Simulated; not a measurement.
# Tl2P8K2, PBE: a self-consistent calculation at fixed positions

Program: an electronic-structure code (development build), plane waves with its own PAW datasets. The cell is a known structure type with other elements put in, at an estimated volume. It was generated, and needn't be a real material.

## Input

Lengths are in Å, energies in eV and positions fractional. Keys for the starting density, mixing and convergence are left out.

```yaml
crystal:
  lattice:
    - [0.0, 6.306338, 0.0]
    - [6.306338, 0.0, 0.0]
    - [3.153169, 3.153169, -7.012279]
  atoms:
    - { symbol: Tl, position: [0.375, 0.125, 0.75] }
    - { symbol: Tl, position: [0.625, 0.875, 0.25] }
    - { symbol: P, position: [0.7084, 0.3717, 0.5796] }
    - { symbol: P, position: [0.8717, 0.712, 0.0796] }
    - { symbol: P, position: [0.212, 0.0487, 0.5796] }
    - { symbol: P, position: [0.5487, 0.2084, 0.0796] }
    - { symbol: P, position: [0.2916, 0.6283, 0.4204] }
    - { symbol: P, position: [0.1283, 0.288, 0.9204] }
    - { symbol: P, position: [0.788, 0.9513, 0.4204] }
    - { symbol: P, position: [0.4513, 0.7916, 0.9204] }
    - { symbol: K, position: [0.875, 0.625, 0.75] }
    - { symbol: K, position: [0.125, 0.375, 0.25] }
kpoints:
  mp_grid: { grid: [3, 3, 3], shift: [0.0, 0.0, 0.5] }
magnetization:
  spin_polarized: false
scf:
  occupations: { method: fermi_dirac }
  lower_state_search: "off"
hamiltonian:
  pseudopotentials: { kind: paw }
  xc: pbe
basis:
  ecutwfc: 420
```

## Result

- Free energy: -31988.6363 eV per cell, -2665.7197 eV per atom (its zero depends on the PAW datasets)
- Energy extrapolated to zero smearing: -31988.4151 eV per cell
- Valence electrons: 84
- k-points at the start of the run: 6
- Spin: not polarised

Electrons near each atom are the smooth valence density's integral over a sphere (radii in Å: Tl 1.40, P 1.39, K 1.40). The spheres may overlap, only waves up to 11 Å⁻¹ are summed, and the values aren't ionic charges.

| Atom | Electrons |
|---|---|
| Tl 1 | 12.20 |
| Tl 2 | 12.20 |
| P 3 | 4.34 |
| P 4 | 4.34 |
| P 5 | 4.34 |
| P 6 | 4.34 |
| P 7 | 4.34 |
| P 8 | 4.34 |
| P 9 | 4.34 |
| P 10 | 4.34 |
| K 11 | 8.04 |
| K 12 | 8.04 |

Long-wave Fourier components of the smooth valence density, as its integral over the cell times exp(-iG·r), in electrons:

| h k l | d, Å | Re | Im |
|---|---|---|---|
| 0 1 0 | 5.752 | 6.61 | 0.00 |
| 0 1 1 | 5.752 | 6.61 | 0.00 |
| 1 0 0 | 5.752 | -6.61 | 0.00 |
| 1 0 1 | 5.752 | 6.61 | 0.00 |
| 1 1 0 | 3.763 | -28.8 | 0.00 |
| 1 1 2 | 3.763 | 28.8 | 0.00 |
| 1 -1 1 | 3.763 | 28.8 | 0.00 |
| 1 -1 -1 | 3.763 | -28.8 | 0.00 |
| 0 1 2 | 3.756 | -6.92 | 0.00 |
| 0 1 -1 | 3.756 | -6.92 | 0.00 |
| 1 0 2 | 3.756 | 6.92 | 0.00 |
| 1 0 -1 | 3.756 | -6.92 | 0.00 |
| 0 0 2 | 3.506 | -17.4 | 0.00 |
| 0 2 1 | 3.153 | 14.1 | 0.00 |

This state isn't known to be the ground state.
